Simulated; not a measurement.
# F8B2, r2SCAN: a self-consistent calculation at fixed positions

Program: an electronic-structure code (development build), plane waves with its own PAW datasets. The cell is disordered. It was generated, and needn't be a real material.

## Input

Lengths are in Å, energies in eV and positions fractional. Keys for the starting density, mixing and convergence are left out.

```yaml
crystal:
  lattice:
    - [5.760355, 0.021472, -0.264212]
    - [-0.01431, 4.237262, 0.562559]
    - [-0.663397, 0.353753, 5.850779]
  atoms:
    - { symbol: F, position: [0.621386, 0.344507, 0.00217] }
    - { symbol: F, position: [0.100224, 0.578581, 0.410523] }
    - { symbol: F, position: [0.870259, 0.750106, 0.833077] }
    - { symbol: F, position: [0.030934, 0.244888, 0.86223] }
    - { symbol: B, position: [0.754591, 0.205899, 0.477794] }
    - { symbol: B, position: [0.320745, 0.772252, 0.034228] }
    - { symbol: F, position: [0.460921, 0.759095, 0.568066] }
    - { symbol: F, position: [0.761555, 0.831739, 0.182391] }
    - { symbol: F, position: [0.363041, 0.227998, 0.683383] }
    - { symbol: F, position: [0.320269, 0.206562, 0.284778] }
kpoints:
  mp_grid: { grid: [3, 4, 3], shift: [0.5, 0.0, 0.5] }
magnetization:
  spin_polarized: false
scf:
  occupations: { method: fermi_dirac }
  lower_state_search: "off"
hamiltonian:
  pseudopotentials: { kind: paw }
  xc: r2scan
basis:
  ecutwfc: 500
```

## Result

- Free energy: -6757.6276 eV per cell, -675.7628 eV per atom (its zero depends on the PAW datasets)
- Energy extrapolated to zero smearing: -6757.3172 eV per cell
- Valence electrons: 62
- k-points at the start of the run: 19
- Spin: not polarised

Electrons near each atom are the smooth valence density's integral over a sphere (radii in Å: F 0.96, B 1.15). The spheres may overlap, only waves up to 11 Å⁻¹ are summed, and the values aren't ionic charges.

| Atom | Electrons |
|---|---|
| F 1 | 6.39 |
| F 2 | 6.37 |
| F 3 | 6.37 |
| F 4 | 6.39 |
| B 5 | 1.51 |
| B 6 | 1.50 |
| F 7 | 6.39 |
| F 8 | 6.40 |
| F 9 | 6.36 |
| F 10 | 6.42 |

Long-wave Fourier components of the smooth valence density, as its integral over the cell times exp(-iG·r), in electrons:

| h k l | d, Å | Re | Im |
|---|---|---|---|
| 0 0 1 | 5.717 | 1.17 | 2.68 |
| 1 0 0 | 5.693 | -2.22 | -1.56 |
| 1 0 -1 | 4.400 | 4.41 | 11.1 |
| 0 1 0 | 4.195 | -2.14 | -2.66 |
| 1 0 1 | 3.746 | 4.48 | 14.5 |
| 0 1 1 | 3.742 | 4.12 | -5.83 |
| 1 1 0 | 3.418 | -14.0 | 5.84 |
| 1 -1 0 | 3.337 | 8.22 | -2.63 |
| 1 -1 -1 | 3.252 | 8.01 | -7.57 |
| 0 1 -1 | 3.110 | -1.46 | -5.02 |
| 1 1 1 | 3.015 | 11.3 | 1.81 |
| 1 1 -1 | 2.858 | -1.62 | -2.86 |
| 0 0 2 | 2.858 | -2.76 | 4.51 |
| 2 0 0 | 2.846 | 0.44 | 6.02 |

This state isn't known to be the ground state.
